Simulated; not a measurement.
# As8La4Ag4, PBE: a self-consistent calculation at fixed positions

Program: an electronic-structure code (development build), plane waves with its own PAW datasets. The cell is a known structure type with other elements put in, then strained and with its atoms displaced. It was generated, and needn't be a real material.

## Input

Lengths are in Å, energies in eV and positions fractional. Keys for the starting density, mixing and convergence are left out.

```yaml
crystal:
  lattice:
    - [20.79793, -0.010526, -0.304621]
    - [-0.002006, 4.119926, -0.136184]
    - [-0.058951, -0.138269, 4.144545]
  atoms:
    - { symbol: As, position: [0.995531, 0.274784, 0.201706] }
    - { symbol: As, position: [0.493, 0.76629, 0.74243] }
    - { symbol: As, position: [0.500017, 0.31775, 0.339882] }
    - { symbol: As, position: [0.998998, 0.701612, 0.811456] }
    - { symbol: La, position: [0.125208, 0.2307, 0.667274] }
    - { symbol: La, position: [0.390943, 0.767337, 0.207355] }
    - { symbol: La, position: [0.612382, 0.223254, 0.786626] }
    - { symbol: La, position: [0.889246, 0.732648, 0.244205] }
    - { symbol: Ag, position: [0.253223, 0.238833, 0.224376] }
    - { symbol: Ag, position: [0.248204, 0.761557, 0.678108] }
    - { symbol: Ag, position: [0.747305, 0.175459, 0.251128] }
    - { symbol: Ag, position: [0.751309, 0.777476, 0.789125] }
    - { symbol: As, position: [0.339973, 0.230599, 0.785264] }
    - { symbol: As, position: [0.163651, 0.748985, 0.213677] }
    - { symbol: As, position: [0.837658, 0.233465, 0.818726] }
    - { symbol: As, position: [0.65767, 0.749372, 0.263257] }
kpoints:
  mp_grid: { grid: [1, 5, 4], shift: [0.0, 0.0, 0.0] }
magnetization:
  spin_polarized: false
scf:
  occupations: { method: fermi_dirac }
  lower_state_search: "off"
hamiltonian:
  pseudopotentials: { kind: paw }
  xc: pbe
basis:
  ecutwfc: 420
```

## Result

- Free energy: -94222.5050 eV per cell, -5888.9066 eV per atom (its zero depends on the PAW datasets)
- Energy extrapolated to zero smearing: -94222.4433 eV per cell
- Valence electrons: 240
- k-points at the start of the run: 11
- Spin: not polarised

Electrons near each atom are the smooth valence density's integral over a sphere (radii in Å: As 1.40, La 1.40, Ag 1.40). The spheres may overlap, only waves up to 11 Å⁻¹ are summed, and the values aren't ionic charges.

| Atom | Electrons |
|---|---|
| As 1 | 14.04 |
| As 2 | 14.11 |
| As 3 | 14.08 |
| As 4 | 14.02 |
| La 5 | 8.26 |
| La 6 | 8.32 |
| La 7 | 8.26 |
| La 8 | 8.31 |
| Ag 9 | 18.17 |
| Ag 10 | 18.17 |
| Ag 11 | 18.22 |
| Ag 12 | 18.20 |
| As 13 | 14.18 |
| As 14 | 14.24 |
| As 15 | 14.19 |
| As 16 | 14.17 |

Long-wave Fourier components of the smooth valence density, as the integral over the cell of the density times exp(-iG·r), in electrons:

| h k l | d, Å | Re | Im |
|---|---|---|---|
| 1 0 0 | 20.791 | -1.65 | -0.86 |
| 2 0 0 | 10.396 | -35.4 | 1.98 |
| 3 0 0 | 6.931 | -1.17 | 1.73 |
| 4 0 0 | 5.198 | 55.8 | 7.04 |
| 5 0 0 | 4.158 | 3.27 | 0.82 |
| 0 0 1 | 4.136 | 10.1 | -2.14 |
| 0 1 0 | 4.113 | 6.79 | 2.27 |
| 1 0 -1 | 4.080 | 13.2 | 11.3 |
| 1 -1 0 | 4.037 | -2.55 | 6.79 |
| 1 0 1 | 4.035 | 14.3 | 6.64 |
| 1 1 0 | 4.033 | -3.94 | 5.69 |
| 2 0 -1 | 3.882 | 17.3 | 6.93 |
| 2 -1 0 | 3.828 | -40.1 | 0.05 |
| 2 1 0 | 3.821 | -1.85 | 1.15 |

This state isn't known to be the ground state.
